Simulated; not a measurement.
# Al2CuV3O8, PBE: a self-consistent calculation at fixed positions

Program: an electronic-structure code (development build), plane waves with its own PAW datasets. The cell is a crystal's, with a point defect. It was generated, and needn't be a real material.

## Input

Lengths are in Å, energies in eV and positions fractional. Keys for the starting density, mixing and convergence are left out.

```yaml
crystal:
  lattice:
    - [0.050534, 4.016175, 3.967973]
    - [3.925215, 0.008775, 4.009732]
    - [4.016494, 4.149212, -0.082504]
  atoms:
    - { symbol: Al, position: [0.997405, 0.989068, 0.007405] }
    - { symbol: Al, position: [0.265088, 0.235824, 0.258619] }
    - { symbol: Cu, position: [0.636692, 0.61073, 0.647717] }
    - { symbol: V, position: [0.148271, 0.616475, 0.637598] }
    - { symbol: V, position: [0.617323, 0.629451, 0.137242] }
    - { symbol: V, position: [0.625204, 0.128271, 0.63122] }
    - { symbol: O, position: [0.387795, 0.341288, 0.34887] }
    - { symbol: O, position: [0.359523, 0.893475, 0.854153] }
    - { symbol: O, position: [0.388508, 0.362324, 0.864695] }
    - { symbol: O, position: [0.879311, 0.356937, 0.867505] }
    - { symbol: O, position: [0.87881, 0.37528, 0.377442] }
    - { symbol: O, position: [0.881813, 0.89124, 0.838476] }
    - { symbol: O, position: [0.38996, 0.877553, 0.357825] }
    - { symbol: O, position: [0.858511, 0.872123, 0.368527] }
kpoints:
  mp_grid: { grid: [4, 4, 4], shift: [0.0, 0.5, 0.5] }
magnetization:
  spin_polarized: false
scf:
  occupations: { method: fermi_dirac }
  lower_state_search: "off"
hamiltonian:
  pseudopotentials: { kind: paw }
  xc: pbe
basis:
  ecutwfc: 420
```

## Result

- Free energy: -20983.0439 eV per cell, -1498.7889 eV per atom (its zero depends on the PAW datasets)
- Energy extrapolated to zero smearing: -20982.9068 eV per cell
- Valence electrons: 112
- k-points at the start of the run: 32
- Spin: not polarised

Electrons near each atom are the smooth valence density's integral over a sphere (radii in Å: Al 1.40, Cu 1.40, V 1.40, O 0.95). The spheres may overlap, only waves up to 11 Å⁻¹ are summed, and the values aren't ionic charges.

| Atom | Electrons |
|---|---|
| Al 1 | 5.05 |
| Al 2 | 5.83 |
| Cu 3 | 19.59 |
| V 4 | 12.89 |
| V 5 | 12.76 |
| V 6 | 13.24 |
| O 7 | 5.93 |
| O 8 | 5.87 |
| O 9 | 5.87 |
| O 10 | 5.84 |
| O 11 | 5.83 |
| O 12 | 5.89 |
| O 13 | 5.91 |
| O 14 | 5.82 |

Long-wave Fourier components of the smooth valence density, as its integral over the cell times exp(-iG·r), in electrons:

| h k l | d, Å | Re | Im |
|---|---|---|---|
| 0 0 1 | 4.755 | -16.6 | 20.2 |
| 1 1 1 | 4.629 | -7.25 | -5.75 |
| 0 1 0 | 4.613 | -16.6 | 14.1 |
| 1 0 0 | 4.552 | -19.1 | 17.9 |
| 1 0 1 | 4.075 | -1.27 | -5.91 |
| 1 1 0 | 4.029 | 0.72 | -6.39 |
| 0 1 1 | 3.944 | 0.35 | -6.65 |
| 0 1 -1 | 2.909 | 6.35 | 2.00 |
| 1 1 2 | 2.885 | -4.62 | -0.76 |
| 1 0 -1 | 2.832 | 6.71 | -2.00 |
| 2 1 1 | 2.822 | -4.89 | 4.00 |
| 1 2 1 | 2.805 | -5.01 | -2.29 |
| 1 -1 0 | 2.785 | 6.76 | -1.55 |
| 1 0 2 | 2.495 | 17.5 | 12.0 |

This state isn't known to be the ground state.
